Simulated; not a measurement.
# Mg2Ba2PbGe, r2SCAN: a self-consistent calculation at fixed positions

Program: an electronic-structure code (development build), plane waves with its own PAW datasets. The cell is a crystal's, with a point defect. It was generated, and needn't be a real material.

## Input

Lengths are in Å, energies in eV and positions fractional. Keys for the starting density, mixing and convergence are left out.

```yaml
crystal:
  lattice:
    - [4.748554, 0.02499, 0.009486]
    - [0.02499, 4.911044, -0.092118]
    - [0.016192, -0.157235, 8.264149]
  atoms:
    - { symbol: Mg, position: [0.980451, 0.043811, 0.959705] }
    - { symbol: Mg, position: [0.554618, 0.465473, 0.009947] }
    - { symbol: Ba, position: [0.541017, 0.970759, 0.667731] }
    - { symbol: Ba, position: [0.99659, 0.633413, 0.366254] }
    - { symbol: Pb, position: [0.530689, 0.039236, 0.242171] }
    - { symbol: Ge, position: [0.977403, 0.482237, 0.788324] }
kpoints:
  mp_grid: { grid: [4, 4, 2], shift: [0.5, 0.0, 0.0] }
magnetization:
  spin_polarized: false
scf:
  occupations: { method: fermi_dirac }
  lower_state_search: "off"
hamiltonian:
  pseudopotentials: { kind: paw }
  xc: r2scan
basis:
  ecutwfc: 500
```

## Result

- Free energy: -32007.9571 eV per cell, -5334.6595 eV per atom (its zero depends on the PAW datasets)
- Energy extrapolated to zero smearing: -32007.9380 eV per cell
- Valence electrons: 68
- k-points at the start of the run: 16
- Spin: not polarised

Electrons near each atom are the smooth valence density's integral over a sphere (radii in Å: Mg 1.40, Ba 1.40, Pb 1.40, Ge 1.40). The spheres may overlap, only waves up to 11 Å⁻¹ are summed, and the values aren't ionic charges.

| Atom | Electrons |
|---|---|
| Mg 1 | 8.88 |
| Mg 2 | 8.85 |
| Ba 3 | 7.39 |
| Ba 4 | 7.40 |
| Pb 5 | 12.21 |
| Ge 6 | 12.91 |

Long-wave Fourier components of the smooth valence density, as its integral over the cell times exp(-iG·r), in electrons:

| h k l | d, Å | Re | Im |
|---|---|---|---|
| 0 0 1 | 8.260 | 12.5 | 2.87 |
| 0 1 0 | 4.908 | 0.43 | -2.39 |
| 1 0 0 | 4.748 | 1.94 | 9.33 |
| 0 1 -1 | 4.291 | -4.23 | 3.61 |
| 0 1 1 | 4.151 | -1.39 | -18.5 |
| 0 0 2 | 4.130 | -8.59 | 7.98 |
| 1 0 1 | 4.124 | 0.49 | 18.1 |
| 1 0 -1 | 4.109 | 2.24 | -11.3 |
| 1 1 0 | 3.431 | -10.2 | 2.30 |
| 1 -1 0 | 3.395 | -12.2 | -3.18 |
| 0 1 -2 | 3.221 | -0.32 | 5.89 |
| 1 1 -1 | 3.195 | 7.26 | -2.16 |
| 1 -1 1 | 3.173 | 8.68 | -1.77 |
| 1 1 1 | 3.142 | 22.7 | -6.57 |

This state isn't known to be the ground state.
